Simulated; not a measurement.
# Sb2Cd2Ca, r2SCAN: a self-consistent calculation at fixed positions

Program: an electronic-structure code (development build), plane waves with its own PAW datasets. The cell is a crystal's, with a point defect. It was generated, and needn't be a real material.

## Input

Lengths are in Å, energies in eV and positions fractional. Keys for the starting density, mixing and convergence are left out.

```yaml
crystal:
  lattice:
    - [2.292846, 4.024614, -0.055582]
    - [-2.21182, 3.977834, -0.057381]
    - [0.00294, -0.106576, 7.295643]
  atoms:
    - { symbol: Sb, position: [0.272453, 0.309636, 0.631874] }
    - { symbol: Cd, position: [0.763563, 0.666118, 0.357991] }
    - { symbol: Sb, position: [0.363684, 0.305167, 0.25643] }
    - { symbol: Cd, position: [0.624814, 0.64904, 0.735452] }
    - { symbol: Ca, position: [0.011373, 0.879291, 0.988399] }
kpoints:
  mp_grid: { grid: [5, 5, 3], shift: [0.5, 0.0, 0.5] }
magnetization:
  spin_polarized: false
scf:
  occupations: { method: fermi_dirac }
  lower_state_search: "off"
hamiltonian:
  pseudopotentials: { kind: paw }
  xc: r2scan
basis:
  ecutwfc: 500
```

## Result

- Free energy: -31356.2879 eV per cell, -6271.2576 eV per atom (its zero depends on the PAW datasets)
- Energy extrapolated to zero smearing: -31356.2694 eV per cell
- Valence electrons: 80
- k-points at the start of the run: 38
- Spin: not polarised

Electrons near each atom are the smooth valence density's integral over a sphere (radii in Å: Sb 1.40, Cd 1.40, Ca 1.40). The spheres may overlap, only waves up to 11 Å⁻¹ are summed, and the values aren't ionic charges.

| Atom | Electrons |
|---|---|
| Sb 1 | 13.27 |
| Cd 2 | 18.97 |
| Sb 3 | 13.40 |
| Cd 4 | 18.99 |
| Ca 5 | 8.40 |

Long-wave Fourier components of the smooth valence density, as its integral over the cell times exp(-iG·r), in electrons:

| h k l | d, Å | Re | Im |
|---|---|---|---|
| 0 0 1 | 7.293 | -14.2 | 1.14 |
| 1 1 0 | 3.999 | -26.1 | -3.17 |
| 1 0 0 | 3.959 | -11.7 | 7.32 |
| 0 1 0 | 3.891 | -19.8 | 10.6 |
| 0 0 2 | 3.647 | -22.8 | 3.51 |
| 1 1 -1 | 3.550 | 4.92 | -1.46 |
| 1 0 -1 | 3.499 | 6.71 | 1.81 |
| 1 1 1 | 3.465 | 33.7 | 12.4 |
| 1 0 1 | 3.461 | 8.26 | -8.97 |
| 0 1 -1 | 3.454 | 17.2 | 3.77 |
| 0 1 1 | 3.412 | 7.54 | -0.05 |
| 1 1 -2 | 2.734 | 6.79 | 12.5 |
| 1 0 -2 | 2.700 | 36.9 | -8.88 |
| 0 1 -2 | 2.681 | 31.2 | 1.04 |

This state isn't known to be the ground state.
